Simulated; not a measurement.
# Bi6Te6Cr, PBE: a self-consistent calculation at fixed positions

Program: an electronic-structure code (development build), plane waves with its own PAW datasets. The cell is a crystal's, with a point defect. It was generated, and needn't be a real material.

## Input

Lengths are in Å, energies in eV and positions fractional. Keys for the starting density, mixing and convergence are left out.

```yaml
crystal:
  lattice:
    - [2.235949, 3.829037, -0.001347]
    - [-2.218422, 3.818918, 0.008806]
    - [-0.0551, 0.02337, 24.133657]
  atoms:
    - { symbol: Bi, position: [0.010822, 0.997001, 0.129525] }
    - { symbol: Bi, position: [0.990636, 0.999854, 0.87445] }
    - { symbol: Bi, position: [0.341206, 0.305029, 0.286444] }
    - { symbol: Bi, position: [0.668914, 0.658788, 0.707296] }
    - { symbol: Bi, position: [0.694347, 0.648093, 0.453124] }
    - { symbol: Bi, position: [0.276959, 0.319623, 0.53998] }
    - { symbol: Te, position: [0.317698, 0.33843, 0.055044] }
    - { symbol: Te, position: [0.658127, 0.692263, 0.943915] }
    - { symbol: Te, position: [0.683931, 0.652583, 0.218319] }
    - { symbol: Te, position: [0.284353, 0.365034, 0.783534] }
    - { symbol: Te, position: [0.00528, 0.991917, 0.36881] }
    - { symbol: Te, position: [0.005768, 0.984095, 0.627258] }
    - { symbol: Cr, position: [0.292067, 0.303989, 0.412646] }
kpoints:
  mp_grid: { grid: [5, 5, 1], shift: [0.5, 0.5, 0.5] }
magnetization:
  spin_polarized: false
scf:
  occupations: { method: fermi_dirac }
  lower_state_search: "off"
hamiltonian:
  pseudopotentials: { kind: paw }
  xc: pbe
basis:
  ecutwfc: 420
```

## Result

- Free energy: -119635.6545 eV per cell, -9202.7427 eV per atom (its zero depends on the PAW datasets)
- Energy extrapolated to zero smearing: -119635.4734 eV per cell
- Valence electrons: 200
- k-points at the start of the run: 13
- Spin: not polarised

Electrons near each atom are the smooth valence density's integral over a sphere (radii in Å: Bi 1.40, Te 1.40, Cr 1.40). The spheres may overlap, only waves up to 11 Å⁻¹ are summed, and the values aren't ionic charges.

| Atom | Electrons |
|---|---|
| Bi 1 | 12.68 |
| Bi 2 | 12.70 |
| Bi 3 | 12.78 |
| Bi 4 | 12.70 |
| Bi 5 | 12.98 |
| Bi 6 | 12.74 |
| Te 7 | 14.00 |
| Te 8 | 14.03 |
| Te 9 | 14.11 |
| Te 10 | 14.08 |
| Te 11 | 14.19 |
| Te 12 | 14.05 |
| Cr 13 | 13.49 |

Long-wave Fourier components of the smooth valence density, as its integral over the cell times exp(-iG·r), in electrons:

| h k l | d, Å | Re | Im |
|---|---|---|---|
| 0 0 1 | 24.133 | -12.7 | -8.47 |
| 0 0 2 | 12.067 | -1.63 | 12.6 |
| 0 0 3 | 8.044 | 0.98 | -11.2 |
| 0 0 4 | 6.033 | -10.8 | 11.7 |
| 0 0 5 | 4.827 | 3.07 | -6.11 |
| 0 0 6 | 4.022 | -27.6 | -1.74 |
| 1 0 0 | 3.857 | 6.34 | -13.0 |
| 0 1 0 | 3.841 | -4.13 | -8.60 |
| 1 1 0 | 3.824 | -16.3 | 3.36 |
| 1 0 -1 | 3.810 | -0.37 | 4.68 |
| 1 0 1 | 3.807 | -7.07 | 12.2 |
| 0 1 1 | 3.797 | -6.66 | 9.51 |
| 0 1 -1 | 3.791 | 8.36 | 9.51 |
| 1 1 1 | 3.778 | 8.66 | 1.70 |

This state isn't known to be the ground state.
